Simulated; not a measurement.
# Sn4S4, r2SCAN: a self-consistent calculation at fixed positions

Program: an electronic-structure code (development build), plane waves with its own PAW datasets. The cell is a known structure type with other elements put in, then strained and with its atoms displaced. It was generated, and needn't be a real material.

## Input

Lengths are in Å, energies in eV and positions fractional. Keys for the starting density, mixing and convergence are left out.

```yaml
crystal:
  lattice:
    - [4.553159, -0.010405, -0.024246]
    - [-0.024928, 11.044582, 0.261731]
    - [-0.021506, 0.096901, 4.124521]
  atoms:
    - { symbol: Sn, position: [0.121395, 0.125849, 0.277472] }
    - { symbol: Sn, position: [0.904314, 0.882687, 0.788749] }
    - { symbol: Sn, position: [0.666992, 0.357499, 0.650506] }
    - { symbol: Sn, position: [0.338529, 0.631091, 0.178147] }
    - { symbol: S, position: [0.543429, 0.855184, 0.293231] }
    - { symbol: S, position: [0.445579, 0.152629, 0.720076] }
    - { symbol: S, position: [0.940473, 0.652501, 0.861717] }
    - { symbol: S, position: [0.983742, 0.341755, 0.316949] }
kpoints:
  mp_grid: { grid: [4, 2, 5], shift: [0.0, 0.5, 0.0] }
magnetization:
  spin_polarized: false
scf:
  occupations: { method: fermi_dirac }
  lower_state_search: "off"
hamiltonian:
  pseudopotentials: { kind: paw }
  xc: r2scan
basis:
  ecutwfc: 500
```

## Result

- Free energy: -27778.0768 eV per cell, -3472.2596 eV per atom (its zero depends on the PAW datasets)
- Energy extrapolated to zero smearing: -27778.0763 eV per cell
- Valence electrons: 80
- k-points at the start of the run: 20
- Spin: not polarised

Electrons near each atom are the smooth valence density's integral over a sphere (radii in Å: Sn 1.40, S 1.32). The spheres may overlap, only waves up to 11 Å⁻¹ are summed, and the values aren't ionic charges.

| Atom | Electrons |
|---|---|
| Sn 1 | 12.23 |
| Sn 2 | 12.09 |
| Sn 3 | 12.61 |
| Sn 4 | 12.23 |
| S 5 | 5.29 |
| S 6 | 5.46 |
| S 7 | 5.47 |
| S 8 | 5.76 |

Long-wave Fourier components of the smooth valence density, as the integral over the cell of the density times exp(-iG·r), in electrons:

| h k l | d, Å | Re | Im |
|---|---|---|---|
| 0 1 0 | 11.035 | 2.21 | -1.40 |
| 0 2 0 | 5.518 | -8.45 | -0.24 |
| 1 0 0 | 4.553 | 5.54 | 0.60 |
| 1 -1 0 | 4.215 | 8.04 | -1.73 |
| 1 1 0 | 4.203 | 11.2 | -1.33 |
| 0 0 1 | 4.121 | -1.72 | -1.55 |
| 0 1 1 | 3.922 | -0.10 | 14.7 |
| 0 1 -1 | 3.802 | -0.45 | 11.8 |
| 0 3 0 | 3.678 | 3.80 | 3.50 |
| 1 -2 0 | 3.519 | 29.4 | -2.13 |
| 1 2 0 | 3.505 | -26.5 | 0.13 |
| 0 2 1 | 3.379 | -20.3 | -8.60 |
| 0 2 -1 | 3.229 | 22.6 | -8.27 |
| 1 0 -1 | 3.071 | 23.9 | -5.32 |

This state isn't known to be the ground state.
